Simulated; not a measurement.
# SrSb2Cu4, PBE: a self-consistent calculation at fixed positions

Program: an electronic-structure code (development build), plane waves with its own PAW datasets. The cell is a known structure type with other elements put in, then strained and with its atoms displaced. It was generated, and needn't be a real material.

## Input

Lengths are in Å, energies in eV and positions fractional. Keys for the starting density, mixing and convergence are left out.

```yaml
crystal:
  lattice:
    - [2.222708, 3.837275, 0.001484]
    - [-2.180309, 3.812796, 0.028804]
    - [-0.064948, -2.517499, 8.17667]
  atoms:
    - { symbol: Sr, position: [0.036127, 0.971633, 0.007619] }
    - { symbol: Sb, position: [0.260169, 0.239492, 0.74786] }
    - { symbol: Sb, position: [0.752338, 0.725937, 0.257776] }
    - { symbol: Cu, position: [0.125915, 0.157216, 0.437649] }
    - { symbol: Cu, position: [0.852979, 0.83914, 0.571282] }
    - { symbol: Cu, position: [0.401668, 0.450226, 0.306097] }
    - { symbol: Cu, position: [0.554236, 0.583667, 0.682588] }
kpoints:
  mp_grid: { grid: [5, 5, 3], shift: [0.5, 0.0, 0.0] }
magnetization:
  spin_polarized: false
scf:
  occupations: { method: fermi_dirac }
  lower_state_search: "off"
hamiltonian:
  pseudopotentials: { kind: paw }
  xc: pbe
basis:
  ecutwfc: 420
```

## Result

- Free energy: -43015.3701 eV per cell, -6145.0529 eV per atom (its zero depends on the PAW datasets)
- Energy extrapolated to zero smearing: -43015.3417 eV per cell
- Valence electrons: 116
- k-points at the start of the run: 38
- Spin: not polarised

Electrons near each atom are the smooth valence density's integral over a sphere (radii in Å: Sr 1.40, Sb 1.40, Cu 1.40). The spheres may overlap, only waves up to 11 Å⁻¹ are summed, and the values aren't ionic charges.

| Atom | Electrons |
|---|---|
| Sr 1 | 8.07 |
| Sb 2 | 13.30 |
| Sb 3 | 13.35 |
| Cu 4 | 18.45 |
| Cu 5 | 18.47 |
| Cu 6 | 18.58 |
| Cu 7 | 18.59 |

Long-wave Fourier components of the smooth valence density, as its integral over the cell times exp(-iG·r), in electrons:

| h k l | d, Å | Re | Im |
|---|---|---|---|
| 0 0 1 | 8.186 | -39.2 | 0.04 |
| 0 0 2 | 4.093 | -17.3 | -2.71 |
| 1 0 0 | 3.784 | -2.03 | -3.84 |
| 1 1 -1 | 3.775 | -2.15 | 2.46 |
| 0 1 0 | 3.761 | -6.88 | 4.24 |
| 1 0 -1 | 3.667 | -0.17 | 1.03 |
| 1 1 0 | 3.660 | -4.13 | -1.77 |
| 0 1 -1 | 3.613 | 2.92 | -4.71 |
| 0 1 1 | 3.251 | -2.30 | 2.86 |
| 1 0 1 | 3.242 | -6.29 | -3.98 |
| 1 1 -2 | 3.235 | -0.17 | -1.55 |
| 1 0 -2 | 3.033 | 11.6 | -0.46 |
| 1 1 1 | 3.030 | 14.4 | 0.29 |
| 0 1 -2 | 2.983 | 9.00 | -0.92 |

This state isn't known to be the ground state.
